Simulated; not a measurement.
# La2Fe2Ge6, PBE: a self-consistent calculation at fixed positions

Program: an electronic-structure code (development build), plane waves with its own PAW datasets. The cell is strained, with displaced atoms. It was generated, and needn't be a real material.

## Input

Lengths are in Å, energies in eV and positions fractional. Keys for the starting density, mixing and convergence are left out.

```yaml
crystal:
  lattice:
    - [-2.202107, 2.169476, 4.988448]
    - [4.383453, -0.002315, -0.008076]
    - [2.197477, 6.598258, -5.029803]
  atoms:
    - { symbol: La, position: [0.004335, 0.000256, 0.99426], spin: 0.0 }
    - { symbol: La, position: [0.505022, 0.018927, 0.49361], spin: 0.0 }
    - { symbol: Fe, position: [0.496646, 0.68177, 0.163022], spin: 4.0 }
    - { symbol: Fe, position: [0.991935, 0.663763, 0.661405], spin: 4.0 }
    - { symbol: Ge, position: [0.143556, 0.436441, 0.281415], spin: 0.0 }
    - { symbol: Ge, position: [0.640358, 0.424552, 0.782055], spin: 0.0 }
    - { symbol: Ge, position: [0.140313, 0.259154, 0.627603], spin: 0.0 }
    - { symbol: Ge, position: [0.633901, 0.255929, 0.117716], spin: 0.0 }
    - { symbol: Ge, position: [0.373241, 0.757533, 0.871463], spin: 0.0 }
    - { symbol: Ge, position: [0.88408, 0.74569, 0.36991], spin: 0.0 }
kpoints:
  mp_grid: { grid: [4, 5, 3], shift: [0.0, 0.0, 0.0] }
magnetization:
  spin_polarized: true
scf:
  occupations: { method: gaussian, width: 0.0149 }
hamiltonian:
  pseudopotentials: { kind: paw }
  xc: pbe
basis:
  ecutwfc: 420
```

## Result

- Free energy: -47236.1886 eV per cell, -4723.6189 eV per atom (its zero depends on the PAW datasets)
- Energy extrapolated to zero smearing: -47236.1884 eV per cell
- Valence electrons: 138
- k-points at the start of the run: 31
- Spin: collinear
- Total spin moment of the cell: about 0.3 μB

Electrons near each atom are the smooth valence density's integral over a sphere (radii in Å: La 1.40, Fe 1.40, Ge 1.40). The spheres may overlap, only waves up to 11 Å⁻¹ are summed, and the values aren't ionic charges. The spin moments are the program's own, from other spheres that don't overlap.

| Atom | Electrons | Spin moment, μB |
|---|---|---|
| La 1 | 8.29 | -0.01 |
| La 2 | 8.27 | -0.01 |
| Fe 3 | 16.03 | 0.17 |
| Fe 4 | 16.01 | 0.21 |
| Ge 5 | 12.98 | 0.00 |
| Ge 6 | 13.00 | -0.01 |
| Ge 7 | 13.05 | 0.00 |
| Ge 8 | 13.05 | 0.00 |
| Ge 9 | 13.05 | 0.00 |
| Ge 10 | 13.05 | 0.00 |

Long-wave Fourier components of the smooth valence density, as its integral over the cell times exp(-iG·r), in electrons:

| h k l | d, Å | Re | Im |
|---|---|---|---|
| 0 0 1 | 8.056 | 0.58 | 0.36 |
| 1 0 0 | 5.279 | 0.00 | -0.61 |
| 1 0 -1 | 4.995 | -31.7 | -3.70 |
| 0 0 2 | 4.028 | -21.1 | -14.1 |
| 1 -1 -1 | 4.019 | -22.5 | 12.6 |
| 0 1 0 | 4.008 | -21.4 | 13.3 |
| 1 0 1 | 4.000 | -21.0 | 11.8 |
| 1 -1 0 | 3.848 | -2.51 | -1.57 |
| 0 1 1 | 3.840 | 3.42 | 0.02 |
| 1 0 -2 | 3.649 | -1.23 | 0.36 |
| 1 -1 -2 | 3.389 | -1.51 | -0.98 |
| 0 1 -1 | 3.381 | -0.39 | 0.61 |
| 1 -1 1 | 3.101 | 11.9 | 3.82 |
| 0 1 2 | 3.098 | 12.1 | 0.78 |

This state isn't known to be the ground state.
